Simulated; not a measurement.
# F2Ba2Pt2Pd, r2SCAN: a self-consistent calculation at fixed positions

Program: an electronic-structure code (development build), plane waves with its own PAW datasets. The cell is a known structure type with other elements put in, at an estimated volume. It was generated, and needn't be a real material.

## Input

Lengths are in Å, energies in eV and positions fractional. Keys for the starting density, mixing and convergence are left out.

```yaml
crystal:
  lattice:
    - [0.0, 4.306523, 0.0]
    - [4.306523, 0.0, 0.0]
    - [2.153261, 2.153261, -7.305787]
  atoms:
    - { symbol: F, position: [0.75, 0.25, 0.5] }
    - { symbol: F, position: [0.25, 0.75, 0.5] }
    - { symbol: Ba, position: [0.3652, 0.3652, 0.2696] }
    - { symbol: Ba, position: [0.6348, 0.6348, 0.7304] }
    - { symbol: Pt, position: [0.5, 0.0, 0.0] }
    - { symbol: Pt, position: [0.0, 0.5, 0.0] }
    - { symbol: Pd, position: [0.0, 0.0, 0.0] }
kpoints:
  mp_grid: { grid: [4, 4, 3], shift: [0.5, 0.5, 0.5] }
magnetization:
  spin_polarized: false
scf:
  occupations: { method: fermi_dirac }
  lower_state_search: "off"
hamiltonian:
  pseudopotentials: { kind: paw }
  xc: r2scan
basis:
  ecutwfc: 500
```

## Result

- Free energy: -45607.5913 eV per cell, -6515.3702 eV per atom (its zero depends on the PAW datasets)
- Energy extrapolated to zero smearing: -45607.5239 eV per cell
- Valence electrons: 88
- k-points at the start of the run: 16
- Spin: not polarised

Electrons near each atom are the smooth valence density's integral over a sphere (radii in Å: F 0.96, Ba 1.40, Pt 1.40, Pd 1.40). The spheres may overlap, only waves up to 11 Å⁻¹ are summed, and the values aren't ionic charges.

| Atom | Electrons |
|---|---|
| F 1 | 6.71 |
| F 2 | 6.71 |
| Ba 3 | 7.49 |
| Ba 4 | 7.49 |
| Pt 5 | 17.86 |
| Pt 6 | 17.86 |
| Pd 7 | 19.07 |

Long-wave Fourier components of the smooth valence density, as its integral over the cell times exp(-iG·r), in electrons:

| h k l | d, Å | Re | Im |
|---|---|---|---|
| 0 0 1 | 7.306 | 33.9 | 0.00 |
| 0 1 0 | 4.131 | 6.89 | 0.00 |
| 0 1 1 | 4.131 | 6.89 | 0.00 |
| 1 0 0 | 4.131 | 6.89 | 0.00 |
| 1 0 1 | 4.131 | 6.89 | 0.00 |
| 0 0 2 | 3.653 | 41.8 | 0.00 |
| 0 1 2 | 3.226 | 18.7 | 0.00 |
| 0 1 -1 | 3.226 | 18.7 | 0.00 |
| 1 0 2 | 3.226 | 18.7 | 0.00 |
| 1 0 -1 | 3.226 | 18.7 | 0.00 |
| 1 1 1 | 3.045 | -14.6 | 0.00 |
| 1 -1 0 | 3.045 | -14.6 | 0.00 |
| 1 -1 1 | 2.811 | 0.48 | 0.00 |
| 1 -1 -1 | 2.811 | 0.48 | 0.00 |

This state isn't known to be the ground state.
